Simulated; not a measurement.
# ZnCa2N2, PBE: a self-consistent calculation at fixed positions

Program: an electronic-structure code (development build), plane waves with its own PAW datasets. The cell is strained, with displaced atoms. It was generated, and needn't be a real material.

## Input

Lengths are in Å, energies in eV and positions fractional. Keys for the starting density, mixing and convergence are left out.

```yaml
crystal:
  lattice:
    - [-0.017659, 3.583557, 0.005571]
    - [3.653428, -0.017659, -0.031963]
    - [1.874337, 1.773109, -6.518625]
  atoms:
    - { symbol: Zn, position: [0.030176, 0.928652, 0.003696] }
    - { symbol: Ca, position: [0.326251, 0.336117, 0.325242] }
    - { symbol: Ca, position: [0.634476, 0.684546, 0.701946] }
    - { symbol: "N", position: [0.157975, 0.146995, 0.698296] }
    - { symbol: "N", position: [0.827738, 0.868983, 0.316349] }
kpoints:
  mp_grid: { grid: [5, 5, 3], shift: [0.0, 0.5, 0.0] }
magnetization:
  spin_polarized: false
scf:
  occupations: { method: fermi_dirac }
  lower_state_search: "off"
hamiltonian:
  pseudopotentials: { kind: paw }
  xc: pbe
basis:
  ecutwfc: 420
```

## Result

- Free energy: -7723.4020 eV per cell, -1544.6804 eV per atom (its zero depends on the PAW datasets)
- Energy extrapolated to zero smearing: -7723.3929 eV per cell
- Valence electrons: 42
- k-points at the start of the run: 38
- Spin: not polarised

Electrons near each atom are the smooth valence density's integral over a sphere (radii in Å: Zn 1.40, Ca 1.40, N 1.02). The spheres may overlap, only waves up to 11 Å⁻¹ are summed, and the values aren't ionic charges.

| Atom | Electrons |
|---|---|
| Zn 1 | 11.41 |
| Ca 2 | 8.56 |
| Ca 3 | 8.55 |
| N 4 | 4.69 |
| N 5 | 4.65 |

Long-wave Fourier components of the smooth valence density, as the integral over the cell of the density times exp(-iG·r), in electrons:

| h k l | d, Å | Re | Im |
|---|---|---|---|
| 0 0 1 | 6.505 | 0.95 | 0.45 |
| 0 1 1 | 3.533 | 3.92 | 4.64 |
| 0 1 0 | 3.501 | 7.45 | 4.06 |
| 1 0 0 | 3.457 | 5.78 | -2.41 |
| 1 0 1 | 3.452 | 6.78 | -2.17 |
| 0 0 2 | 3.252 | -5.49 | 1.58 |
| 0 1 2 | 2.818 | 10.9 | 1.73 |
| 0 1 -1 | 2.770 | 11.6 | 3.89 |
| 1 0 -1 | 2.766 | 11.7 | 0.23 |
| 1 0 2 | 2.758 | 12.0 | -2.08 |
| 1 -1 0 | 2.571 | 21.4 | -2.23 |
| 1 1 1 | 2.546 | 22.8 | 1.23 |
| 1 -1 -1 | 2.402 | 0.90 | -5.23 |
| 1 -1 1 | 2.379 | 0.20 | -4.93 |

This state isn't known to be the ground state.
